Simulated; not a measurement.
# Eu2N2, PBE: a self-consistent calculation at fixed positions

Program: an electronic-structure code (development build), plane waves with its own PAW datasets. The cell is strained, with displaced atoms. It was generated, and needn't be a real material.

## Input

Lengths are in Å, energies in eV and positions fractional. Keys for the starting density, mixing and convergence are left out.

```yaml
crystal:
  lattice:
    - [-2.499574, 4.822392, 2.435634]
    - [2.552431, 0.02438, 2.439731]
    - [2.556593, 2.429597, 0.020218]
  atoms:
    - { symbol: Eu, position: [0.9926, 0.011566, 0.975899] }
    - { symbol: Eu, position: [0.506401, 0.488947, 0.006891] }
    - { symbol: "N", position: [0.250459, 0.772685, 0.480665] }
    - { symbol: "N", position: [0.764424, 0.249179, 0.473501] }
kpoints:
  mp_grid: { grid: [3, 6, 6], shift: [0.0, 0.5, 0.5] }
magnetization:
  spin_polarized: false
scf:
  occupations: { method: fermi_dirac }
  lower_state_search: "off"
hamiltonian:
  pseudopotentials: { kind: paw }
  xc: pbe
basis:
  ecutwfc: 420
```

## Result

- Free energy: -18293.2895 eV per cell, -4573.3224 eV per atom (its zero depends on the PAW datasets)
- Energy extrapolated to zero smearing: -18292.5967 eV per cell
- Valence electrons: 44
- k-points at the start of the run: 54
- Spin: not polarised

Electrons near each atom are the smooth valence density's integral over a sphere (radii in Å: Eu 1.40, N 1.02). The spheres may overlap, only waves up to 11 Å⁻¹ are summed, and the values aren't ionic charges.

| Atom | Electrons |
|---|---|
| Eu 1 | 14.95 |
| Eu 2 | 14.91 |
| N 3 | 4.76 |
| N 4 | 4.83 |

Long-wave Fourier components of the smooth valence density, as its integral over the cell times exp(-iG·r), in electrons:

| h k l | d, Å | Re | Im |
|---|---|---|---|
| 1 0 0 | 5.655 | 0.41 | 1.20 |
| 0 1 1 | 3.057 | -0.72 | 0.47 |
| 0 1 0 | 2.937 | 0.51 | -1.38 |
| 1 0 1 | 2.927 | -0.30 | 2.61 |
| 1 1 1 | 2.867 | 11.6 | 0.83 |
| 0 0 1 | 2.836 | 11.5 | 0.02 |
| 1 -1 0 | 2.829 | 11.5 | -0.06 |
| 2 0 0 | 2.827 | 11.5 | 0.73 |
| 1 -1 -1 | 2.541 | 22.0 | -1.53 |
| 1 1 0 | 2.429 | 20.9 | -0.64 |
| 2 0 1 | 2.414 | 20.5 | 1.18 |
| 1 0 -1 | 2.267 | -0.38 | -0.71 |
| 2 -1 0 | 2.256 | -0.83 | 2.20 |
| 2 1 1 | 2.243 | -0.06 | 1.55 |

This state isn't known to be the ground state.
